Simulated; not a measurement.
# Co3S2B2, PBEsol with spin-orbit coupling: a self-consistent calculation at fixed positions

Program: an electronic-structure code (development build), plane waves with its own PAW datasets. The cell is a known structure type with other elements put in, at an estimated volume. It was generated, and needn't be a real material.

## Input

Lengths are in Å, energies in eV and positions fractional. Keys for the starting density, mixing and convergence are left out.

```yaml
crystal:
  lattice:
    - [2.401075, 4.158779, 0.0]
    - [-2.401075, 4.158779, 0.0]
    - [0.0, -2.772516, 3.922284]
  atoms:
    - { symbol: Co, position: [0.0, 0.0, 0.5], spin: 3, spin_axis: [0.0, -0.57722, 0.81659] }
    - { symbol: Co, position: [0.5, 0.0, 0.5], spin: -3, spin_axis: [0.0, -0.57722, 0.81659] }
    - { symbol: Co, position: [0.0, 0.5, 0.5], spin: 3, spin_axis: [0.0, -0.57722, 0.81659] }
    - { symbol: S, position: [0.283, 0.283, 0.849] }
    - { symbol: S, position: [0.717, 0.717, 0.151] }
    - { symbol: B, position: [0.5, 0.5, 0.5] }
    - { symbol: B, position: [0.0, 0.0, 0.0] }
kpoints:
  mp_grid: { grid: [5, 5, 5], shift: [0.0, 0.0, 0.0] }
magnetization:
  noncollinear: true
  spin_orbit: true
scf:
  occupations: { method: cold, width: 0.0468 }
hamiltonian:
  pseudopotentials: { kind: paw_fr }
  xc: pbesol
basis:
  ecutwfc: 420
```

## Result

- Free energy: -17351.1017 eV per cell, -2478.7288 eV per atom (its zero depends on the PAW datasets)
- Energy extrapolated to zero smearing: -17351.1022 eV per cell
- Valence electrons: 69
- k-points at the start of the run: 63
- Spin: spinor wavefunctions, with every site's spin moment under 0.01 μB

Electrons near each atom are the smooth valence density's integral over a sphere (radii in Å: Co 1.39, S 1.32, B 1.15). The spheres may overlap, only waves up to 11 Å⁻¹ are summed, and the values aren't ionic charges.

| Atom | Electrons |
|---|---|
| Co 1 | 18.02 |
| Co 2 | 18.02 |
| Co 3 | 18.02 |
| S 4 | 6.32 |
| S 5 | 6.32 |
| B 6 | 2.30 |
| B 7 | 2.27 |

Long-wave Fourier components of the smooth valence density, as its integral over the cell times exp(-iG·r), in electrons:

| h k l | d, Å | Re | Im |
|---|---|---|---|
| 0 0 1 | 3.922 | -38.1 | 0.00 |
| 0 1 0 | 3.921 | 12.6 | 0.00 |
| 1 0 0 | 3.921 | 12.6 | 0.00 |
| 1 1 -1 | 3.921 | 12.6 | 0.00 |
| 1 1 0 | 3.396 | -16.0 | 0.00 |
| 0 1 -1 | 3.396 | -16.0 | 0.00 |
| 1 0 -1 | 3.396 | -16.0 | 0.00 |
| 0 1 1 | 2.402 | -7.37 | 0.00 |
| 1 0 1 | 2.402 | -7.37 | 0.00 |
| 1 1 -2 | 2.402 | -7.37 | 0.00 |
| 1 -1 0 | 2.401 | -6.41 | 0.00 |
| 1 2 -1 | 2.401 | -6.41 | 0.00 |
| 2 1 -1 | 2.401 | -6.41 | 0.00 |
| 1 1 1 | 2.048 | 8.17 | 0.00 |

This state isn't known to be the ground state.
